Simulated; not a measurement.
# SBr2, PBE: a self-consistent calculation at fixed positions

Program: an electronic-structure code (development build), plane waves with its own PAW datasets. The cell is a known structure type with other elements put in, at an estimated volume. It was generated, and needn't be a real material.

## Input

Lengths are in Å, energies in eV and positions fractional. Keys for the starting density, mixing and convergence are left out.

```yaml
crystal:
  lattice:
    - [1.947765, 3.373625, 0.0]
    - [-1.947765, 3.373625, 0.0]
    - [0.0, 0.0, 6.295814]
  atoms:
    - { symbol: S, position: [0.0, 0.0, 0.0] }
    - { symbol: Br, position: [0.3333, 0.3334, 0.2492] }
    - { symbol: Br, position: [0.6667, 0.6666, 0.7508] }
kpoints:
  mp_grid: { grid: [5, 5, 3], shift: [0.0, 0.0, 0.0] }
magnetization:
  spin_polarized: false
scf:
  occupations: { method: methfessel_paxton, width: 0.0218 }
  lower_state_search: "off"
hamiltonian:
  pseudopotentials: { kind: paw }
  xc: pbe
basis:
  ecutwfc: 420
```

## Result

- Free energy: -6466.4752 eV per cell, -2155.4917 eV per atom (its zero depends on the PAW datasets)
- Energy extrapolated to zero smearing: -6466.4751 eV per cell
- Valence electrons: 20
- k-points at the start of the run: 24
- Spin: not polarised

Electrons near each atom are the smooth valence density's integral over a sphere (radii in Å: S 1.32, Br 1.40). The spheres may overlap, only waves up to 11 Å⁻¹ are summed, and the values aren't ionic charges.

| Atom | Electrons |
|---|---|
| S 1 | 4.89 |
| Br 2 | 5.89 |
| Br 3 | 5.89 |

Long-wave Fourier components of the smooth valence density, as its integral over the cell times exp(-iG·r), in electrons:

| h k l | d, Å | Re | Im |
|---|---|---|---|
| 0 0 1 | 6.296 | 4.92 | 0.00 |
| 0 1 0 | 3.374 | -0.43 | 0.00 |
| 1 1 0 | 3.374 | -0.42 | 0.00 |
| 1 0 0 | 3.374 | -0.42 | 0.00 |
| 0 0 2 | 3.148 | -3.40 | 0.00 |
| 0 1 1 | 2.974 | -2.34 | 0.00 |
| 0 1 -1 | 2.974 | 7.16 | 0.00 |
| 1 1 1 | 2.974 | 7.16 | 0.00 |
| 1 1 -1 | 2.974 | -2.34 | 0.00 |
| 1 0 1 | 2.974 | -2.34 | 0.00 |
| 1 0 -1 | 2.974 | 7.16 | 0.00 |
| 0 1 2 | 2.302 | 2.69 | 0.00 |
| 0 1 -2 | 2.302 | 2.81 | 0.00 |
| 1 0 2 | 2.302 | 2.69 | 0.00 |

This state isn't known to be the ground state.
